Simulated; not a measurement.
# GaBaSnHCBeB2O6, BLYP: a self-consistent calculation at fixed positions

Program: an electronic-structure code (development build), plane waves with its own PAW datasets. The cell is a stack of two films. It was generated, and needn't be a real material.

## Input

Lengths are in Å, energies in eV and positions fractional. Keys for the starting density, mixing and convergence are left out.

```yaml
crystal:
  lattice:
    - [4.463986, 0.009916, -0.026918]
    - [2.223404, -3.855078, -0.022437]
    - [-0.065068, 0.025061, 11.077874]
  atoms:
    - { symbol: Ga, position: [0.018592, 0.649333, 0.086208] }
    - { symbol: Ba, position: [0.351063, 0.971317, 0.376158] }
    - { symbol: Sn, position: [0.691446, 0.296952, 0.140636] }
    - { symbol: H, position: [0.976638, 0.660549, 0.437807] }
    - { symbol: C, position: [0.209346, 0.7279, 0.625424] }
    - { symbol: Be, position: [0.517554, 0.052879, 0.837816] }
    - { symbol: B, position: [0.876139, 0.368327, 0.74987] }
    - { symbol: B, position: [0.206406, 0.686808, 0.925008] }
    - { symbol: O, position: [0.697035, 0.676422, 0.739025] }
    - { symbol: O, position: [0.207897, 0.206031, 0.751122] }
    - { symbol: O, position: [0.762189, 0.187774, 0.756775] }
    - { symbol: O, position: [0.373614, 0.404967, 0.921222] }
    - { symbol: O, position: [0.890411, 0.833452, 0.925304] }
    - { symbol: O, position: [0.329876, 0.918258, 0.927867] }
kpoints:
  mp_grid: { grid: [5, 5, 2], shift: [0.5, 0.5, 0.0] }
magnetization:
  spin_polarized: false
scf:
  occupations: { method: cold, width: 0.27 }
  lower_state_search: "off"
hamiltonian:
  pseudopotentials: { kind: paw }
  xc: blyp
basis:
  ecutwfc: 420
```

## Result

- Free energy: -19877.6523 eV per cell, -1419.8323 eV per atom (its zero depends on the PAW datasets)
- Energy extrapolated to zero smearing: -19877.6542 eV per cell
- Valence electrons: 86
- k-points at the start of the run: 26
- Spin: not polarised

Electrons near each atom are the smooth valence density's integral over a sphere (radii in Å: Ga 1.40, Ba 1.40, Sn 1.40, H 0.66, C 1.06, Be 1.31, B 1.15, O 0.95). The spheres may overlap, only waves up to 11 Å⁻¹ are summed, and the values aren't ionic charges.

| Atom | Electrons |
|---|---|
| Ga 1 | 12.44 |
| Ba 2 | 7.34 |
| Sn 3 | 12.33 |
| H 4 | 0.63 |
| C 5 | 2.87 |
| Be 6 | 5.38 |
| B 7 | 7.88 |
| B 8 | 7.80 |
| O 9 | 5.95 |
| O 10 | 5.92 |
| O 11 | 6.04 |
| O 12 | 6.22 |
| O 13 | 6.08 |
| O 14 | 5.86 |

Long-wave Fourier components of the smooth valence density, as its integral over the cell times exp(-iG·r), in electrons:

| h k l | d, Å | Re | Im |
|---|---|---|---|
| 0 0 1 | 11.077 | 28.3 | 10.6 |
| 0 0 2 | 5.539 | -4.63 | -1.01 |
| 1 0 0 | 3.872 | 4.02 | 1.17 |
| 0 1 0 | 3.860 | -1.99 | 2.32 |
| 1 1 0 | 3.857 | 2.02 | 6.83 |
| 0 0 3 | 3.692 | -2.20 | -16.6 |
| 1 0 -1 | 3.664 | 3.03 | 3.93 |
| 1 1 -1 | 3.657 | -1.36 | 19.3 |
| 0 1 -1 | 3.650 | -6.99 | -1.08 |
| 1 0 1 | 3.646 | 7.44 | 2.35 |
| 0 1 1 | 3.640 | -6.45 | 5.52 |
| 1 1 1 | 3.628 | 8.06 | 10.6 |
| 1 0 -2 | 3.185 | -8.66 | -2.06 |
| 1 1 -2 | 3.184 | -6.84 | 19.4 |

This state isn't known to be the ground state.
